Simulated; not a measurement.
# LiAlO2, HSE06: a self-consistent calculation at fixed positions

Program: an electronic-structure code (development build), plane waves with its own PAW datasets. The cell matches entry 9009880 of the Crystallography Open Database, at 1.025 times its volume per atom.

## Input

Lengths are in Å, energies in eV and positions fractional. Keys for the starting density, mixing and convergence are left out.

```yaml
crystal:
  lattice:
    - [1.411625, 2.445005, 0.0]
    - [-1.411625, 2.445005, 0.0]
    - [0.0, -1.63, 4.777505]
  atoms:
    - { symbol: Li, position: [0.0, 0.0, 0.0] }
    - { symbol: Al, position: [0.5, 0.5, 0.5] }
    - { symbol: O, position: [0.2375, 0.2375, 0.7125] }
    - { symbol: O, position: [0.7625, 0.7625, 0.2875] }
kpoints:
  mp_grid: { grid: [5, 5, 2], shift: [0, 0, 0] }
magnetization:
  spin_polarized: false
scf:
  occupations: { method: gaussian, width: 0.1319 }
hamiltonian:
  pseudopotentials: { kind: paw }
  xc: hse06
basis:
  ecutwfc: 420
```

## Result

The hybrid ran on the mesh above. Its free energy and density were then corrected to a 7×7×4 mesh, by adding the change that a PBE run showed between the two meshes.

- Free energy: -1883.2768 eV per cell, -470.8192 eV per atom (its zero depends on the PAW datasets)
- Valence electrons: 18
- k-points at the start of the run: 18
- Spin: not polarised

Electrons near each atom are the smooth valence density's integral over a sphere (radii in Å: Li 1.40, Al 1.40, O 0.95). The spheres may overlap, only waves up to 11 Å⁻¹ are summed, and the values aren't ionic charges.

| Atom | Electrons |
|---|---|
| Li 1 | 3.33 |
| Al 2 | 3.86 |
| O 3 | 5.88 |
| O 4 | 5.88 |

Long-wave Fourier components of the smooth valence density, as its integral over the cell times exp(-iG·r), in electrons:

| h k l | d, Å | Re | Im |
|---|---|---|---|
| 0 0 1 | 4.777 | -1.67 | 0.00 |
| 1 0 0 | 2.410 | 2.18 | 0.00 |
| 1 1 -1 | 2.410 | 2.18 | 0.00 |
| 0 1 0 | 2.410 | 2.18 | 0.00 |
| 0 0 2 | 2.389 | -5.01 | 0.00 |
| 1 0 -1 | 2.314 | -5.62 | 0.00 |
| 1 1 0 | 2.314 | -5.62 | 0.00 |
| 0 1 -1 | 2.314 | -5.62 | 0.00 |
| 1 1 -2 | 2.020 | 7.37 | 0.00 |
| 0 1 1 | 2.020 | 7.37 | 0.00 |
| 1 0 1 | 2.020 | 7.37 | 0.00 |
| 1 0 -2 | 1.860 | 3.68 | 0.00 |
| 0 1 -2 | 1.860 | 3.68 | 0.00 |
| 1 1 1 | 1.860 | 3.68 | 0.00 |

This state isn't known to be the ground state.
